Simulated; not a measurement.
# PbAuCe, PBE: a self-consistent calculation at fixed positions

Program: an electronic-structure code (development build), plane waves with its own PAW datasets. The cell is a known structure type with other elements put in, then strained and with its atoms displaced. It was generated, and needn't be a real material.

## Input

Lengths are in Å, energies in eV and positions fractional. Keys for the starting density, mixing and convergence are left out.

```yaml
crystal:
  lattice:
    - [0.167682, 3.550551, 3.609253]
    - [3.575916, 0.124934, 3.652]
    - [3.614752, 3.632135, 0.086098]
  atoms:
    - { symbol: Pb, position: [0.000163, 0.990054, 0.006803] }
    - { symbol: Au, position: [0.256335, 0.257255, 0.25326] }
    - { symbol: Ce, position: [0.521059, 0.499454, 0.487466] }
kpoints:
  mp_grid: { grid: [5, 5, 5], shift: [0.0, 0.0, 0.0] }
magnetization:
  spin_polarized: false
scf:
  occupations: { method: fermi_dirac }
  lower_state_search: "off"
hamiltonian:
  pseudopotentials: { kind: paw }
  xc: pbe
basis:
  ecutwfc: 420
```

## Result

- Free energy: -31633.0265 eV per cell, -10544.3422 eV per atom (its zero depends on the PAW datasets)
- Energy extrapolated to zero smearing: -31632.8909 eV per cell
- Valence electrons: 45
- k-points at the start of the run: 63
- Spin: not polarised

Electrons near each atom are the smooth valence density's integral over a sphere (radii in Å: Pb 1.40, Au 1.40, Ce 1.40). The spheres may overlap, only waves up to 11 Å⁻¹ are summed, and the values aren't ionic charges.

| Atom | Electrons |
|---|---|
| Pb 1 | 12.08 |
| Au 2 | 17.90 |
| Ce 3 | 9.29 |

Long-wave Fourier components of the smooth valence density, as its integral over the cell times exp(-iG·r), in electrons:

| h k l | d, Å | Re | Im |
|---|---|---|---|
| 1 1 1 | 4.236 | 4.45 | 15.2 |
| 0 0 1 | 4.103 | 2.61 | -15.5 |
| 0 1 0 | 4.040 | 2.24 | -13.8 |
| 1 0 0 | 3.975 | 2.42 | -13.4 |
| 1 1 0 | 3.586 | 1.28 | 0.89 |
| 1 0 1 | 3.524 | 1.20 | 0.09 |
| 0 1 1 | 3.505 | 1.17 | 1.51 |
| 1 1 2 | 2.561 | 19.4 | -1.30 |
| 1 2 1 | 2.553 | 19.2 | -1.15 |
| 2 1 1 | 2.527 | 18.9 | -1.89 |
| 0 1 -1 | 2.500 | 18.8 | 0.14 |
| 1 0 -1 | 2.463 | 18.3 | -0.57 |
| 1 -1 0 | 2.416 | 17.8 | -0.69 |
| 2 2 1 | 2.195 | 1.20 | -7.10 |

This state isn't known to be the ground state.
